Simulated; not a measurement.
# ICsS2, r2SCANh: a self-consistent calculation at fixed positions

Program: an electronic-structure code (development build), plane waves with its own PAW datasets. The cell is a known structure type with other elements put in, at an estimated volume. It was generated, and needn't be a real material.

## Input

Lengths are in Å, energies in eV and positions fractional. Keys for the starting density, mixing and convergence are left out.

```yaml
crystal:
  lattice:
    - [5.301484, 0.0, 0.0]
    - [1.754841, 5.002627, 0.0]
    - [1.754841, 1.244099, 4.845463]
  atoms:
    - { symbol: I, position: [0.5, 0.5, 0.5] }
    - { symbol: Cs, position: [0.0, 0.0, 0.0] }
    - { symbol: S, position: [0.2913, 0.2913, 0.2913] }
    - { symbol: S, position: [0.7087, 0.7087, 0.7087] }
kpoints:
  mp_grid: { grid: [2, 2, 2], shift: [0, 0, 0] }
magnetization:
  spin_polarized: false
scf:
  occupations: { method: fermi_dirac }
hamiltonian:
  pseudopotentials: { kind: paw }
  xc: r2scanh
basis:
  ecutwfc: 500
```

## Result

The hybrid ran on the mesh above. Its free energy and density were then corrected to a 4×4×4 mesh, by adding the change that an r2SCAN run showed between the two meshes.

- Free energy: -15025.4972 eV per cell, -3756.3743 eV per atom (its zero depends on the PAW datasets)
- Valence electrons: 38
- k-points at the start of the run: 4
- Spin: not polarised

Electrons near each atom are the smooth valence density's integral over a sphere (radii in Å: I 1.40, Cs 1.40, S 1.32). The spheres may overlap, only waves up to 11 Å⁻¹ are summed, and the values aren't ionic charges.

| Atom | Electrons |
|---|---|
| I 1 | 14.95 |
| Cs 2 | 6.71 |
| S 3 | 5.16 |
| S 4 | 5.16 |

Long-wave Fourier components of the smooth valence density, as its integral over the cell times exp(-iG·r), in electrons:

| h k l | d, Å | Re | Im |
|---|---|---|---|
| 0 0 1 | 4.846 | -10.0 | 0.00 |
| 0 1 0 | 4.846 | -10.0 | 0.00 |
| 1 0 0 | 4.846 | -10.0 | 0.00 |
| 0 1 1 | 3.953 | 10.2 | 0.00 |
| 1 0 1 | 3.953 | 10.2 | 0.00 |
| 1 1 0 | 3.953 | 10.2 | 0.00 |
| 1 1 1 | 3.946 | -2.23 | 0.00 |
| 0 1 -1 | 3.066 | 18.6 | 0.00 |
| 1 0 -1 | 3.066 | 18.6 | 0.00 |
| 1 -1 0 | 3.066 | 18.6 | 0.00 |
| 1 -1 1 | 2.591 | -7.62 | 0.00 |
| 1 1 -1 | 2.591 | -7.62 | 0.00 |
| 1 -1 -1 | 2.591 | -7.62 | 0.00 |
| 1 1 2 | 2.585 | 12.7 | 0.00 |

This state isn't known to be the ground state.
